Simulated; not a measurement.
# NBiLi3, r2SCAN: a self-consistent calculation at fixed positions

Program: an electronic-structure code (development build), plane waves with its own PAW datasets. The cell is a known structure type with other elements put in, then strained and with its atoms displaced. It was generated, and needn't be a real material.

## Input

Lengths are in Å, energies in eV and positions fractional. Keys for the starting density, mixing and convergence are left out.

```yaml
crystal:
  lattice:
    - [4.204102, 0.000315, -0.065593]
    - [0.000315, 4.26996, -0.002443]
    - [-0.065593, -0.002443, 4.219304]
  atoms:
    - { symbol: "N", position: [0.416815, 0.541589, 0.534507] }
    - { symbol: Bi, position: [0.956087, 0.031564, 0.980444] }
    - { symbol: Li, position: [0.0704, 0.533017, 0.445512] }
    - { symbol: Li, position: [0.455141, 0.947773, 0.543962] }
    - { symbol: Li, position: [0.5859, 0.523331, 0.025219] }
kpoints:
  mp_grid: { grid: [4, 4, 4], shift: [0.0, 0.5, 0.5] }
magnetization:
  spin_polarized: false
scf:
  occupations: { method: fermi_dirac, width: 0.0153 }
  lower_state_search: "off"
hamiltonian:
  pseudopotentials: { kind: paw }
  xc: r2scan
basis:
  ecutwfc: 500
```

## Result

- Free energy: -13409.7952 eV per cell, -2681.9590 eV per atom (its zero depends on the PAW datasets)
- Energy extrapolated to zero smearing: -13409.7933 eV per cell
- Valence electrons: 29
- k-points at the start of the run: 32
- Spin: not polarised

Electrons near each atom are the smooth valence density's integral over a sphere (radii in Å: N 1.02, Bi 1.40, Li 1.40). The spheres may overlap, only waves up to 11 Å⁻¹ are summed, and the values aren't ionic charges.

| Atom | Electrons |
|---|---|
| N 1 | 4.69 |
| Bi 2 | 12.85 |
| Li 3 | 4.32 |
| Li 4 | 3.47 |
| Li 5 | 2.96 |

Long-wave Fourier components of the smooth valence density, as its integral over the cell times exp(-iG·r), in electrons:

| h k l | d, Å | Re | Im |
|---|---|---|---|
| 0 1 0 | 4.270 | 3.89 | 0.57 |
| 0 0 1 | 4.218 | 4.18 | 1.74 |
| 1 0 0 | 4.203 | 4.36 | 0.25 |
| 1 0 -1 | 3.025 | 9.00 | 6.65 |
| 0 1 -1 | 3.002 | 9.19 | -4.73 |
| 0 1 1 | 2.999 | 9.18 | -1.52 |
| 1 1 0 | 2.995 | 9.62 | 0.40 |
| 1 -1 0 | 2.995 | 7.47 | 5.90 |
| 1 0 1 | 2.932 | 8.94 | 5.42 |
| 1 1 -1 | 2.469 | 7.04 | -2.52 |
| 1 -1 -1 | 2.467 | 8.91 | -1.22 |
| 1 -1 1 | 2.418 | 7.27 | 0.63 |
| 1 1 1 | 2.416 | 7.37 | -0.14 |
| 0 2 0 | 2.135 | 10.5 | -3.18 |

This state isn't known to be the ground state.
